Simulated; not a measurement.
# RuSr2H6, PBE: a self-consistent calculation at fixed positions

Program: an electronic-structure code (development build), plane waves with its own PAW datasets. The cell is strained, with displaced atoms. It was generated, and needn't be a real material.

## Input

Lengths are in Å, energies in eV and positions fractional. Keys for the starting density, mixing and convergence are left out.

```yaml
crystal:
  lattice:
    - [-0.02177, 3.881474, 3.7624]
    - [3.599466, 0.082946, 3.657684]
    - [3.739802, 3.917094, -0.05739]
  atoms:
    - { symbol: Ru, position: [0.993445, 0.032934, 0.98435] }
    - { symbol: Sr, position: [0.251923, 0.237062, 0.250791] }
    - { symbol: Sr, position: [0.75661, 0.724906, 0.72613] }
    - { symbol: H, position: [0.748956, 0.210267, 0.266617] }
    - { symbol: H, position: [0.207126, 0.745532, 0.254397] }
    - { symbol: H, position: [0.225265, 0.771134, 0.775998] }
    - { symbol: H, position: [0.809327, 0.216715, 0.749221] }
    - { symbol: H, position: [0.217994, 0.248095, 0.757931] }
    - { symbol: H, position: [0.764027, 0.765404, 0.18167] }
kpoints:
  mp_grid: { grid: [4, 4, 4], shift: [0.5, 0.0, 0.5] }
magnetization:
  spin_polarized: false
scf:
  occupations: { method: fermi_dirac, width: 0.0365 }
  lower_state_search: "off"
hamiltonian:
  pseudopotentials: { kind: paw }
  xc: pbe
basis:
  ecutwfc: 420
```

## Result

- Free energy: -13066.9040 eV per cell, -1451.8782 eV per atom (its zero depends on the PAW datasets)
- Energy extrapolated to zero smearing: -13066.9040 eV per cell
- Valence electrons: 42
- k-points at the start of the run: 32
- Spin: not polarised

Electrons near each atom are the smooth valence density's integral over a sphere (radii in Å: Ru 1.40, Sr 1.40, H 0.66). The spheres may overlap, only waves up to 11 Å⁻¹ are summed, and the values aren't ionic charges.

| Atom | Electrons |
|---|---|
| Ru 1 | 15.62 |
| Sr 2 | 8.07 |
| Sr 3 | 8.10 |
| H 4 | 0.69 |
| H 5 | 0.66 |
| H 6 | 0.68 |
| H 7 | 0.73 |
| H 8 | 0.72 |
| H 9 | 0.65 |

Long-wave Fourier components of the smooth valence density, as its integral over the cell times exp(-iG·r), in electrons:

| h k l | d, Å | Re | Im |
|---|---|---|---|
| 0 0 1 | 4.430 | 12.0 | 1.21 |
| 1 0 0 | 4.374 | 13.7 | 0.52 |
| 1 1 1 | 4.334 | 14.3 | -0.68 |
| 0 1 0 | 4.210 | 12.1 | -2.59 |
| 1 0 1 | 3.856 | 1.40 | 1.56 |
| 1 1 0 | 3.736 | 1.33 | -2.73 |
| 0 1 1 | 3.676 | 1.69 | -2.91 |
| 1 1 2 | 2.704 | 15.0 | 2.78 |
| 2 1 1 | 2.701 | 15.6 | 0.67 |
| 1 0 -1 | 2.680 | 15.3 | -1.47 |
| 0 1 -1 | 2.665 | 14.8 | -1.90 |
| 1 -1 0 | 2.619 | 14.6 | 1.24 |
| 1 2 1 | 2.565 | 13.8 | -0.18 |
| 1 0 2 | 2.330 | 7.82 | 2.02 |

This state isn't known to be the ground state.
